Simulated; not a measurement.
# Ba2CuBrO2, r2SCAN: a self-consistent calculation at fixed positions

Program: an electronic-structure code (development build), plane waves with its own PAW datasets. The cell is strained, with displaced atoms. It was generated, and needn't be a real material.

## Input

Lengths are in Å, energies in eV and positions fractional. Keys for the starting density, mixing and convergence are left out.

```yaml
crystal:
  lattice:
    - [4.37252, 0.165895, 0.030085]
    - [-2.042591, 3.640929, -0.005021]
    - [-2.06946, 1.18485, 9.844916]
  atoms:
    - { symbol: Ba, position: [0.769475, 0.252753, 0.240496] }
    - { symbol: Ba, position: [0.281009, 0.761725, 0.751179] }
    - { symbol: Cu, position: [0.523889, 0.500102, 0.502178] }
    - { symbol: Br, position: [0.0177, 0.000792, 0.001288] }
    - { symbol: O, position: [0.425694, 0.567331, 0.31289] }
    - { symbol: O, position: [0.528695, 0.42991, 0.687853] }
kpoints:
  mp_grid: { grid: [5, 5, 2], shift: [0.0, 0.5, 0.5] }
magnetization:
  spin_polarized: false
scf:
  occupations: { method: fermi_dirac }
  lower_state_search: "off"
hamiltonian:
  pseudopotentials: { kind: paw }
  xc: r2scan
basis:
  ecutwfc: 500
```

## Result

- Free energy: -22498.1873 eV per cell, -3749.6979 eV per atom (its zero depends on the PAW datasets)
- Energy extrapolated to zero smearing: -22498.1873 eV per cell
- Valence electrons: 58
- k-points at the start of the run: 25
- Spin: not polarised

Electrons near each atom are the smooth valence density's integral over a sphere (radii in Å: Ba 1.40, Cu 1.40, Br 1.40, O 0.95). The spheres may overlap, only waves up to 11 Å⁻¹ are summed, and the values aren't ionic charges.

| Atom | Electrons |
|---|---|
| Ba 1 | 7.37 |
| Ba 2 | 7.42 |
| Cu 3 | 18.92 |
| Br 4 | 6.14 |
| O 5 | 5.65 |
| O 6 | 5.70 |

Long-wave Fourier components of the smooth valence density, as its integral over the cell times exp(-iG·r), in electrons:

| h k l | d, Å | Re | Im |
|---|---|---|---|
| 0 0 1 | 9.856 | -15.9 | 0.22 |
| 0 0 2 | 4.928 | 1.50 | -1.16 |
| 1 0 0 | 3.868 | -21.8 | 0.53 |
| 1 0 -1 | 3.752 | 17.0 | 0.16 |
| 0 1 0 | 3.685 | -20.9 | -0.09 |
| 1 -1 -1 | 3.611 | -21.1 | 0.51 |
| 0 1 1 | 3.608 | 17.8 | -0.05 |
| 1 -1 0 | 3.544 | 17.4 | -0.75 |
| 1 0 1 | 3.466 | 28.2 | -3.98 |
| 0 1 -1 | 3.314 | 26.3 | -0.37 |
| 0 0 3 | 3.285 | -3.56 | 0.40 |
| 1 -1 -2 | 3.256 | 25.8 | -3.45 |
| 1 0 -2 | 3.231 | -7.57 | 2.25 |
| 0 1 2 | 3.153 | -9.07 | 0.36 |

This state isn't known to be the ground state.
